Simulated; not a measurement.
# Co2O4, r2SCAN +U: a self-consistent calculation at fixed positions

Program: an electronic-structure code (development build), plane waves with its own PAW datasets. The cell is a known structure type with other elements put in, at an estimated volume. It was generated, and needn't be a real material.

## Input

Lengths are in Å, energies in eV and positions fractional. Keys for the starting density, mixing and convergence are left out.

```yaml
crystal:
  lattice:
    - [4.42753438, 0.0, 0.0]
    - [0.0, 4.42753438, 0.0]
    - [0.0, 0.0, 2.91044715]
  atoms:
    - { symbol: Co, position: [0.0, 0.0, 0.0], spin: 5.0 }
    - { symbol: Co, position: [0.5, 0.5, 0.5], spin: 5.0 }
    - { symbol: O, position: [0.304, 0.304, 0.0] }
    - { symbol: O, position: [0.696, 0.696, 0.0] }
    - { symbol: O, position: [0.804, 0.196, 0.5] }
    - { symbol: O, position: [0.196, 0.804, 0.5] }
kpoints:
  mp_grid: { grid: [4, 4, 6], shift: [0.5, 0.5, 0.0] }
magnetization:
  spin_polarized: true
scf:
  occupations: { method: fermi_dirac, width: 0.0171 }
hamiltonian:
  pseudopotentials: { kind: paw }
  xc: r2scan
  hubbard:
    projectors: all-electron-ortho-atomic
    sites: [{ species: Co, l: d, u_eff: 4.04 }]
basis:
  ecutwfc: 500
```

## Result

- Free energy: -12528.1835 eV per cell, -2088.0306 eV per atom (its zero depends on the PAW datasets)
- Energy extrapolated to zero smearing: -12528.1799 eV per cell
- Valence electrons: 58
- k-points at the start of the run: 48 (the crystal's symmetry wasn't imposed)
- Spin: collinear
- Total spin moment of the cell: about 2.0 μB

Electrons near each atom are the smooth valence density's integral over a sphere (radii in Å: Co 1.39, O 0.95). The spheres may overlap, only waves up to 11 Å⁻¹ are summed, and the values aren't ionic charges. The spin moments are the program's own, from other spheres that don't overlap.

| Atom | Electrons | Spin moment, μB |
|---|---|---|
| Co 1 | 17.64 | 1.75 |
| Co 2 | 17.64 | 1.75 |
| O 3 | 5.64 | -0.42 |
| O 4 | 5.64 | -0.42 |
| O 5 | 5.64 | -0.42 |
| O 6 | 5.64 | -0.42 |

Long-wave Fourier components of the smooth valence density, as the integral over the cell of the density times exp(-iG·r), in electrons:

| h k l | d, Å | Re | Im |
|---|---|---|---|
| 1 1 0 | 3.131 | 27.1 | 0.00 |
| 1 -1 0 | 3.131 | 27.1 | 0.00 |
| 0 1 1 | 2.432 | 16.9 | 0.00 |
| 0 1 -1 | 2.432 | 16.9 | 0.00 |
| 1 0 1 | 2.432 | 16.9 | 0.00 |
| 1 0 -1 | 2.432 | 16.9 | 0.00 |
| 0 2 0 | 2.214 | 10.1 | 0.00 |
| 2 0 0 | 2.214 | 10.1 | 0.00 |
| 1 1 1 | 2.132 | -11.5 | 0.00 |
| 1 1 -1 | 2.132 | -11.5 | 0.00 |
| 1 -1 1 | 2.132 | 11.5 | 0.00 |
| 1 -1 -1 | 2.132 | 11.5 | 0.00 |
| 1 2 0 | 1.980 | 7.03 | 0.00 |
| 1 -2 0 | 1.980 | -7.03 | 0.00 |

This state isn't known to be the ground state.
